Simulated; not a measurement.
# S6PdTa2, r2SCAN +U: a self-consistent calculation at fixed positions

Program: an electronic-structure code (development build), plane waves with its own PAW datasets. The cell is strained, with displaced atoms. It was generated, and needn't be a real material.

## Input

Lengths are in Å, energies in eV and positions fractional. Keys for the starting density, mixing and convergence are left out.

```yaml
crystal:
  lattice:
    - [-0.035793, 3.12228, 0.097469]
    - [5.886747, -1.625609, 0.005835]
    - [-1.667144, 1.310655, -8.980405]
  atoms:
    - { symbol: S, position: [0.010618, 0.774865, 0.739856] }
    - { symbol: S, position: [0.932296, 0.185158, 0.23733] }
    - { symbol: Pd, position: [0.929534, 0.984146, 0.992847] }
    - { symbol: S, position: [0.795088, 0.690623, 0.135175] }
    - { symbol: S, position: [0.214952, 0.307748, 0.87717] }
    - { symbol: Ta, position: [0.33086, 0.927669, 0.287748] }
    - { symbol: Ta, position: [0.77022, 0.078183, 0.701712] }
    - { symbol: S, position: [0.428951, 0.225259, 0.554559] }
    - { symbol: S, position: [0.620709, 0.783421, 0.432946] }
kpoints:
  mp_grid: { grid: [6, 3, 2], shift: [0.0, 0.5, 0.5] }
magnetization:
  spin_polarized: true
scf:
  occupations: { method: fermi_dirac }
hamiltonian:
  pseudopotentials: { kind: paw }
  xc: r2scan
  hubbard:
    projectors: all-electron-ortho-atomic
    sites: [{ species: Pd, l: d, u_eff: 2.63 }]
    double_counting: amf
basis:
  ecutwfc: 500
```

## Result

- Free energy: -32315.2871 eV per cell, -3590.5875 eV per atom (its zero depends on the PAW datasets)
- Energy extrapolated to zero smearing: -32315.2737 eV per cell
- Valence electrons: 80
- k-points at the start of the run: 18
- Spin: collinear, with every site's spin moment under 0.01 μB

Electrons near each atom are the smooth valence density's integral over a sphere (radii in Å: S 1.32, Pd 1.40, Ta 1.40). The spheres may overlap, only waves up to 11 Å⁻¹ are summed, and the values aren't ionic charges.

| Atom | Electrons |
|---|---|
| S 1 | 5.49 |
| S 2 | 5.78 |
| Pd 3 | 17.48 |
| S 4 | 5.62 |
| S 5 | 5.55 |
| Ta 6 | 12.02 |
| Ta 7 | 11.67 |
| S 8 | 5.63 |
| S 9 | 5.72 |

Eigenvalues of the Hubbard occupation matrices (spin up; spin down):

- Pd 3 4d: 0.65 0.95 0.96 0.98 0.99; 0.65 0.95 0.96 0.98 0.99

Long-wave Fourier components of the smooth valence density, as its integral over the cell times exp(-iG·r), in electrons:

| h k l | d, Å | Re | Im |
|---|---|---|---|
| 0 0 1 | 9.001 | 8.12 | -0.14 |
| 0 1 0 | 5.761 | 35.2 | 1.52 |
| 0 1 -1 | 5.334 | -2.85 | 1.99 |
| 0 0 2 | 4.500 | -3.98 | -0.41 |
| 0 1 1 | 4.481 | 15.5 | 0.47 |
| 0 1 -2 | 3.927 | 2.15 | -0.29 |
| 0 1 2 | 3.259 | -1.63 | 0.61 |
| 0 0 3 | 3.000 | 14.8 | 2.76 |
| 1 -1 0 | 2.997 | 9.82 | 5.88 |
| 1 0 0 | 2.997 | 10.1 | 7.28 |
| 1 -1 1 | 2.988 | 8.91 | 7.08 |
| 0 2 -1 | 2.909 | 5.29 | 2.69 |
| 0 1 -3 | 2.896 | 12.1 | -0.90 |
| 1 0 1 | 2.894 | 9.60 | 7.93 |

This state isn't known to be the ground state.
